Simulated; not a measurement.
# Al3As3AuCl, r2SCAN: a self-consistent calculation at fixed positions

Program: an electronic-structure code (development build), plane waves with its own PAW datasets. The cell is a stack of two films. It was generated, and needn't be a real material.

## Input

Lengths are in Å, energies in eV and positions fractional. Keys for the starting density, mixing and convergence are left out.

```yaml
crystal:
  lattice:
    - [3.991683, 0.008565, 0.009644]
    - [1.988423, -3.477421, -0.00116]
    - [0.032012, 0.022928, 13.419254]
  atoms:
    - { symbol: Al, position: [0.709179, 0.865653, 0.07942] }
    - { symbol: Al, position: [0.086981, 0.191786, 0.325601] }
    - { symbol: Al, position: [0.412639, 0.521346, 0.565897] }
    - { symbol: As, position: [0.065524, 0.179172, 0.147086] }
    - { symbol: As, position: [0.377197, 0.518257, 0.385569] }
    - { symbol: As, position: [0.721576, 0.855514, 0.625934] }
    - { symbol: Au, position: [0.088002, 0.462155, 0.817365] }
    - { symbol: Cl, position: [0.395377, 0.781262, 0.871987] }
kpoints:
  mp_grid: { grid: [5, 5, 2], shift: [0.5, 0.0, 0.5] }
magnetization:
  spin_polarized: false
scf:
  occupations: { method: fermi_dirac }
  lower_state_search: "off"
hamiltonian:
  pseudopotentials: { kind: paw }
  xc: r2scan
total_charge: -2
basis:
  ecutwfc: 500
```

## Result

- Free energy: -30447.5877 eV per cell, -3805.9485 eV per atom (its zero depends on the PAW datasets)
- Energy extrapolated to zero smearing: -30447.5619 eV per cell
- Valence electrons: 82
- k-points at the start of the run: 25
- Spin: not polarised

Electrons near each atom are the smooth valence density's integral over a sphere (radii in Å: Al 1.40, As 1.40, Au 1.40, Cl 1.28). The spheres may overlap, only waves up to 11 Å⁻¹ are summed, and the values aren't ionic charges.

| Atom | Electrons |
|---|---|
| Al 1 | 2.17 |
| Al 2 | 2.39 |
| Al 3 | 2.34 |
| As 4 | 14.44 |
| As 5 | 14.51 |
| As 6 | 14.36 |
| Au 7 | 18.00 |
| Cl 8 | 6.45 |

Long-wave Fourier components of the smooth valence density, as its integral over the cell times exp(-iG·r), in electrons:

| h k l | d, Å | Re | Im |
|---|---|---|---|
| 0 0 1 | 13.419 | -1.54 | 8.17 |
| 0 0 2 | 6.710 | -12.3 | 3.94 |
| 0 0 3 | 4.473 | -13.0 | -7.08 |
| 0 1 0 | 3.482 | -11.3 | 1.01 |
| 1 0 0 | 3.469 | 7.96 | -10.7 |
| 1 1 0 | 3.457 | -11.5 | 1.24 |
| 0 1 -1 | 3.373 | 16.3 | -7.23 |
| 0 1 1 | 3.367 | -10.9 | -14.2 |
| 1 0 1 | 3.364 | 7.68 | -4.98 |
| 0 0 4 | 3.355 | -36.4 | -6.25 |
| 1 0 -1 | 3.354 | 23.7 | -10.5 |
| 1 1 1 | 3.349 | -14.0 | -37.6 |
| 1 1 -1 | 3.345 | 5.15 | 6.41 |
| 0 1 -2 | 3.095 | 7.46 | 33.8 |

This state isn't known to be the ground state.
